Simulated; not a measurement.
# Ho2Ga2V2, PBE +U: a self-consistent calculation at fixed positions

Program: an electronic-structure code (development build), plane waves with its own PAW datasets. The cell is a known structure type with other elements put in, at an estimated volume. It was generated, and needn't be a real material.

## Input

Lengths are in Å, energies in eV and positions fractional. Keys for the starting density, mixing and convergence are left out.

```yaml
crystal:
  lattice:
    - [3.99216055, 0.0, 0.0]
    - [0.0, 3.99216055, 0.0]
    - [0.0, 0.0, 7.52418795]
  atoms:
    - { symbol: Ho, position: [0.25, 0.25, 0.6553], spin: 4.0 }
    - { symbol: Ho, position: [0.75, 0.75, 0.3447], spin: 4.0 }
    - { symbol: Ga, position: [0.25, 0.25, 0.2493], spin: 0.0 }
    - { symbol: Ga, position: [0.75, 0.75, 0.7507], spin: 0.0 }
    - { symbol: V, position: [0.75, 0.25, 0.0], spin: 2.0 }
    - { symbol: V, position: [0.25, 0.75, 0.0], spin: 2.0 }
kpoints:
  mp_grid: { grid: [5, 5, 3], shift: [0.5, 0.5, 0.0] }
magnetization:
  spin_polarized: true
scf:
  occupations: { method: fermi_dirac, width: 0.0131 }
hamiltonian:
  pseudopotentials: { kind: paw }
  xc: pbe
  hubbard:
    projectors: all-electron-ortho-atomic
    sites:
      - { species: Ho, l: f, u_eff: 4.47 }
      - { species: V, l: d, u_eff: 1.99 }
basis:
  ecutwfc: 420
```

## Result

- Free energy: -36026.0403 eV per cell, -6004.3401 eV per atom (its zero depends on the PAW datasets)
- Energy extrapolated to zero smearing: -36026.0382 eV per cell
- Valence electrons: 94
- k-points at the start of the run: 38 (the crystal's symmetry wasn't imposed)
- Spin: collinear
- Total spin moment of the cell: about 9.2 μB

Electrons near each atom are the smooth valence density's integral over a sphere (radii in Å: Ho 1.40, Ga 1.40, V 1.40). The spheres may overlap, only waves up to 11 Å⁻¹ are summed, and the values aren't ionic charges. The spin moments are the program's own, from other spheres that don't overlap.

| Atom | Electrons | Spin moment, μB |
|---|---|---|
| Ho 1 | 18.80 | 4.14 |
| Ho 2 | 18.80 | 4.14 |
| Ga 3 | 12.30 | 0.02 |
| Ga 4 | 12.30 | 0.02 |
| V 5 | 12.05 | 2.37 |
| V 6 | 12.05 | -2.19 |

Long-wave Fourier components of the smooth valence density, as its integral over the cell times exp(-iG·r), in electrons:

| h k l | d, Å | Re | Im |
|---|---|---|---|
| 0 0 1 | 7.524 | 2.53 | 0.00 |
| 0 1 0 | 3.992 | 0.00 | -0.03 |
| 1 0 0 | 3.992 | 0.00 | 0.03 |
| 0 0 2 | 3.762 | -12.7 | 0.00 |
| 0 1 1 | 3.526 | 4.74 | 0.04 |
| 0 1 -1 | 3.526 | -4.74 | 0.04 |
| 1 0 1 | 3.526 | 4.74 | -0.04 |
| 1 0 -1 | 3.526 | -4.74 | -0.04 |
| 1 1 0 | 2.823 | -27.2 | 0.00 |
| 1 -1 0 | 2.823 | 27.2 | 0.00 |
| 0 1 2 | 2.738 | -23.3 | -0.06 |
| 0 1 -2 | 2.738 | 23.3 | -0.06 |
| 1 0 2 | 2.738 | -23.3 | 0.06 |
| 1 0 -2 | 2.738 | 23.3 | 0.06 |

This state isn't known to be the ground state. An open f shell has many self-consistent states, and a run often ends in a higher one.
